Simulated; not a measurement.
# H4Cl4, a composed functional: a self-consistent calculation at fixed positions

Program: an electronic-structure code (development build), plane waves with its own PAW datasets. The cell is a known structure type with other elements put in, at an estimated volume, with no exact symmetry. It was generated, and needn't be a real material.

## Input

Lengths are in Å, energies in eV and positions fractional. Keys for the starting density, mixing and convergence are left out.

```yaml
crystal:
  lattice:
    - [-2.75778917, 2.64614408, 5.4607868]
    - [2.73157724, -2.82116166, 5.53519064]
    - [2.86767591, 2.85664557, -0.05030738]
  atoms:
    - { symbol: H, position: [0.998007, 0.992438, 0.971207] }
    - { symbol: H, position: [0.989353, 0.505561, 0.50421] }
    - { symbol: H, position: [0.496828, 0.986701, 0.485338] }
    - { symbol: H, position: [0.499587, 0.486509, 0.029142] }
    - { symbol: Cl, position: [0.249183, 0.251891, 0.010068] }
    - { symbol: Cl, position: [0.243669, 0.752441, 0.48705] }
    - { symbol: Cl, position: [0.753359, 0.24794, 0.473363] }
    - { symbol: Cl, position: [0.739455, 0.762515, 0.003338] }
kpoints:
  mp_grid: { grid: [3, 3, 5], shift: [0.0, 0.0, 0.5] }
magnetization:
  spin_polarized: false
scf:
  occupations: { method: fermi_dirac, width: 0.0173 }
  lower_state_search: "off"
hamiltonian:
  pseudopotentials: { kind: paw }
  xc: { exchange: { rpbe: 0.23, slater: 0.77 }, correlation: pbesol }
basis:
  ecutwfc: 420
```

## Result

- Free energy: -4219.8564 eV per cell, -527.4821 eV per atom (its zero depends on the PAW datasets)
- Energy extrapolated to zero smearing: -4219.8564 eV per cell
- Valence electrons: 32
- k-points at the start of the run: 23
- Spin: not polarised

Electrons near each atom are the smooth valence density's integral over a sphere (radii in Å: H 0.66, Cl 1.28). The spheres may overlap, only waves up to 11 Å⁻¹ are summed, and the values aren't ionic charges.

| Atom | Electrons |
|---|---|
| H 1 | 0.26 |
| H 2 | 0.26 |
| H 3 | 0.26 |
| H 4 | 0.26 |
| Cl 5 | 5.89 |
| Cl 6 | 5.90 |
| Cl 7 | 5.89 |
| Cl 8 | 5.89 |

Long-wave Fourier components of the smooth valence density, as its integral over the cell times exp(-iG·r), in electrons:

| h k l | d, Å | Re | Im |
|---|---|---|---|
| 0 1 0 | 6.390 | 0.57 | 0.03 |
| 1 0 0 | 6.275 | 0.00 | 0.02 |
| 1 1 0 | 5.496 | 0.00 | 0.21 |
| 0 0 1 | 4.047 | 0.06 | -1.64 |
| 1 -1 0 | 3.873 | -0.04 | 0.55 |
| 0 1 -1 | 3.436 | 0.70 | -0.20 |
| 1 0 -1 | 3.429 | -0.66 | -0.15 |
| 0 1 1 | 3.402 | -0.36 | -0.03 |
| 1 0 1 | 3.373 | -0.31 | 0.20 |
| 1 2 0 | 3.337 | -0.29 | -0.08 |
| 1 1 -1 | 3.299 | -13.7 | 0.77 |
| 2 1 0 | 3.288 | 0.58 | 0.02 |
| 1 1 1 | 3.220 | -13.3 | -0.44 |
| 0 2 0 | 3.195 | -13.2 | 0.89 |

This state isn't known to be the ground state.
